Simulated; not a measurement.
# Ga2CaAl2, r2SCAN with spin-orbit coupling: a self-consistent calculation at fixed positions

Program: an electronic-structure code (development build), plane waves with its own PAW datasets. The cell matches entry 8104451 of the Crystallography Open Database, at 0.990 times its volume per atom.

## Input

Lengths are in Å, energies in eV and positions fractional. Keys for the starting density, mixing and convergence are left out.

```yaml
crystal:
  lattice:
    - [0.0, 4.263526, 0.0]
    - [4.263526, 0.0, 0.0]
    - [2.131763, 2.131763, -5.488867]
  atoms:
    - { symbol: Ga, position: [0.38767, 0.38767, 0.22466] }
    - { symbol: Ga, position: [0.61233, 0.61233, 0.77534] }
    - { symbol: Ca, position: [0.0, 0.0, 0.0] }
    - { symbol: Al, position: [0.75, 0.25, 0.5] }
    - { symbol: Al, position: [0.25, 0.75, 0.5] }
kpoints:
  mp_grid: { grid: [5, 5, 4], shift: [0.0, 0.0, 0.0] }
magnetization:
  noncollinear: true
  spin_orbit: true
scf:
  occupations: { method: gaussian, width: 0.0143 }
hamiltonian:
  pseudopotentials: { kind: paw_fr }
  xc: r2scan
basis:
  ecutwfc: 500
```

## Result

- Free energy: -10479.2338 eV per cell, -2095.8468 eV per atom (its zero depends on the PAW datasets)
- Energy extrapolated to zero smearing: -10479.2336 eV per cell
- Valence electrons: 42
- k-points at the start of the run: 33
- Spin: spinor wavefunctions, with every site's spin moment under 0.01 μB

Electrons near each atom are the smooth valence density's integral over a sphere (radii in Å: Ga 1.40, Ca 1.40, Al 1.40). The spheres may overlap, only waves up to 11 Å⁻¹ are summed, and the values aren't ionic charges.

| Atom | Electrons |
|---|---|
| Ga 1 | 12.31 |
| Ga 2 | 12.31 |
| Ca 3 | 8.40 |
| Al 4 | 2.07 |
| Al 5 | 2.07 |

Long-wave Fourier components of the smooth valence density, as its integral over the cell times exp(-iG·r), in electrons:

| h k l | d, Å | Re | Im |
|---|---|---|---|
| 0 0 1 | 5.489 | 7.93 | 0.00 |
| 0 1 0 | 3.974 | -9.08 | 0.00 |
| 0 1 1 | 3.974 | -9.07 | 0.00 |
| 1 0 0 | 3.974 | -9.08 | 0.00 |
| 1 0 1 | 3.974 | -9.07 | 0.00 |
| 1 1 1 | 3.015 | 22.8 | 0.00 |
| 1 -1 0 | 3.015 | 22.8 | 0.00 |
| 0 1 2 | 2.777 | 14.3 | 0.00 |
| 0 1 -1 | 2.777 | 14.3 | 0.00 |
| 1 0 2 | 2.777 | 14.3 | 0.00 |
| 1 0 -1 | 2.777 | 14.3 | 0.00 |
| 0 0 2 | 2.744 | -10.8 | 0.00 |
| 1 1 0 | 2.642 | 8.07 | 0.00 |
| 1 1 2 | 2.642 | 8.06 | 0.00 |

This state isn't known to be the ground state.
